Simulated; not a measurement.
# Pb4Nb12, PBE: a self-consistent calculation at fixed positions

Program: an electronic-structure code (development build), plane waves with its own PAW datasets. The cell matches entry 1538631 of the Crystallography Open Database, at 0.978 times its volume per atom.

## Input

Lengths are in Å, energies in eV and positions fractional. Keys for the starting density, mixing and convergence are left out.

```yaml
crystal:
  lattice:
    - [5.29404368, 0.0, 0.0]
    - [0.0, 5.29404368, 0.0]
    - [0.0, 0.0, 10.58808735]
  atoms:
    - { symbol: Pb, position: [0.0, 0.0, 0.0] }
    - { symbol: Pb, position: [0.0, 0.0, 0.5] }
    - { symbol: Pb, position: [0.5, 0.5, 0.25] }
    - { symbol: Pb, position: [0.5, 0.5, 0.75] }
    - { symbol: Nb, position: [0.25, 0.0, 0.25], spin: 1.0 }
    - { symbol: Nb, position: [0.25, 0.0, 0.75], spin: 1.0 }
    - { symbol: Nb, position: [0.5, 0.75, 0.0], spin: 1.0 }
    - { symbol: Nb, position: [0.5, 0.75, 0.5], spin: 1.0 }
    - { symbol: Nb, position: [0.75, 0.0, 0.25], spin: 1.0 }
    - { symbol: Nb, position: [0.75, 0.0, 0.75], spin: 1.0 }
    - { symbol: Nb, position: [0.5, 0.25, 0.0], spin: 1.0 }
    - { symbol: Nb, position: [0.5, 0.25, 0.5], spin: 1.0 }
    - { symbol: Nb, position: [0.0, 0.5, 0.375], spin: 1.0 }
    - { symbol: Nb, position: [0.0, 0.5, 0.875], spin: 1.0 }
    - { symbol: Nb, position: [0.0, 0.5, 0.125], spin: 1.0 }
    - { symbol: Nb, position: [0.0, 0.5, 0.625], spin: 1.0 }
kpoints:
  mp_grid: { grid: [4, 4, 2], shift: [0.0, 0.0, 0.0] }
magnetization:
  spin_polarized: true
scf:
  occupations: { method: gaussian, width: 0.0112 }
hamiltonian:
  pseudopotentials: { kind: paw }
  xc: pbe
basis:
  ecutwfc: 420
```

## Result

- Free energy: -102251.0036 eV per cell, -6390.6877 eV per atom (its zero depends on the PAW datasets)
- Energy extrapolated to zero smearing: -102251.0028 eV per cell
- Valence electrons: 212
- k-points at the start of the run: 12
- Spin: collinear

Electrons near each atom are the smooth valence density's integral over a sphere (radii in Å: Pb 1.40, Nb 1.40). The spheres may overlap, only waves up to 11 Å⁻¹ are summed, and the values aren't ionic charges. The spin moments are the program's own, from other spheres that don't overlap.

| Atom | Electrons | Spin moment, μB |
|---|---|---|
| Pb 1 | 12.45 | 0.00 |
| Pb 2 | 12.45 | 0.00 |
| Pb 3 | 12.45 | 0.00 |
| Pb 4 | 12.45 | 0.00 |
| Nb 5 | 11.47 | 0.01 |
| Nb 6 | 11.47 | 0.01 |
| Nb 7 | 11.47 | 0.01 |
| Nb 8 | 11.47 | 0.01 |
| Nb 9 | 11.47 | 0.01 |
| Nb 10 | 11.47 | 0.01 |
| Nb 11 | 11.47 | 0.01 |
| Nb 12 | 11.47 | 0.01 |
| Nb 13 | 11.47 | 0.01 |
| Nb 14 | 11.47 | 0.01 |
| Nb 15 | 11.47 | 0.01 |
| Nb 16 | 11.47 | 0.01 |

Long-wave Fourier components of the smooth valence density, as its integral over the cell times exp(-iG·r), in electrons:

| h k l | d, Å | Re | Im |
|---|---|---|---|
| 1 1 0 | 3.744 | 2.84 | 0.00 |
| 1 -1 0 | 3.744 | 2.84 | 0.00 |
| 0 1 2 | 3.744 | 2.84 | 0.00 |
| 0 1 -2 | 3.744 | 2.84 | 0.00 |
| 1 0 2 | 3.744 | 2.84 | 0.00 |
| 1 0 -2 | 3.744 | 2.84 | 0.00 |
| 0 2 0 | 2.647 | 49.3 | 0.00 |
| 2 0 0 | 2.647 | 49.3 | 0.00 |
| 0 0 4 | 2.647 | 49.3 | 0.00 |
| 1 2 0 | 2.368 | 39.3 | 0.00 |
| 1 -2 0 | 2.368 | 39.3 | 0.00 |
| 2 1 0 | 2.368 | -39.3 | 0.00 |
| 2 -1 0 | 2.368 | -39.3 | 0.00 |
| 0 2 2 | 2.368 | -39.3 | 0.00 |

This state isn't known to be the ground state.
